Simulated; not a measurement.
# CuCl2Ca2O2, revPBE: a self-consistent calculation at fixed positions

Program: an electronic-structure code (development build), plane waves with its own PAW datasets. The cell matches entry 1550295 of the Crystallography Open Database, at 1.018 times its volume per atom.

## Input

Lengths are in Å, energies in eV and positions fractional. Keys for the starting density, mixing and convergence are left out.

```yaml
crystal:
  lattice:
    - [-1.94567867, 1.94567867, 7.56143651]
    - [1.94567867, -1.94567867, 7.56143651]
    - [1.94567867, 1.94567867, -7.56143651]
  atoms:
    - { symbol: Cu, position: [0.5, 0.5, 0.0] }
    - { symbol: Cl, position: [0.31738, 0.31738, 0.0] }
    - { symbol: Cl, position: [0.68262, 0.68262, 0.0] }
    - { symbol: Ca, position: [0.10434, 0.10434, 0.0] }
    - { symbol: Ca, position: [0.89566, 0.89566, 0.0] }
    - { symbol: O, position: [0.5, 0.0, 0.5] }
    - { symbol: O, position: [0.0, 0.5, 0.5] }
kpoints:
  mp_grid: { grid: [5, 5, 6], shift: [0.5, 0.5, 0.0] }
magnetization:
  spin_polarized: false
scf:
  occupations: { method: fermi_dirac }
  lower_state_search: "off"
hamiltonian:
  pseudopotentials: { kind: paw }
  xc: revpbe
basis:
  ecutwfc: 420
```

## Result

- Free energy: -13579.5724 eV per cell, -1939.9389 eV per atom (its zero depends on the PAW datasets)
- Energy extrapolated to zero smearing: -13579.5573 eV per cell
- Valence electrons: 65
- k-points at the start of the run: 48
- Spin: not polarised

Electrons near each atom are the smooth valence density's integral over a sphere (radii in Å: Cu 1.40, Cl 1.28, Ca 1.40, O 0.95). The spheres may overlap, only waves up to 11 Å⁻¹ are summed, and the values aren't ionic charges.

| Atom | Electrons |
|---|---|
| Cu 1 | 19.18 |
| Cl 2 | 6.26 |
| Cl 3 | 6.26 |
| Ca 4 | 8.43 |
| Ca 5 | 8.43 |
| O 6 | 5.69 |
| O 7 | 5.69 |

Long-wave Fourier components of the smooth valence density, as its integral over the cell times exp(-iG·r), in electrons:

| h k l | d, Å | Re | Im |
|---|---|---|---|
| 1 1 -1 | 7.561 | 25.8 | 0.00 |
| 2 2 -2 | 3.781 | 13.4 | 0.00 |
| 0 1 0 | 3.769 | -9.07 | 0.00 |
| 0 1 -1 | 3.769 | -9.07 | 0.00 |
| 1 0 0 | 3.769 | -9.07 | 0.00 |
| 1 0 -1 | 3.769 | -9.07 | 0.00 |
| 1 2 -2 | 3.080 | -11.9 | 0.00 |
| 1 2 -1 | 3.080 | -11.9 | 0.00 |
| 2 1 -1 | 3.080 | -11.9 | 0.00 |
| 2 1 -2 | 3.080 | -11.9 | 0.00 |
| 0 0 1 | 2.752 | 22.0 | 0.00 |
| 1 -1 0 | 2.752 | 22.0 | 0.00 |
| 1 1 0 | 2.586 | 4.27 | 0.00 |
| 0 2 -1 | 2.586 | 4.27 | 0.00 |

This state isn't known to be the ground state.
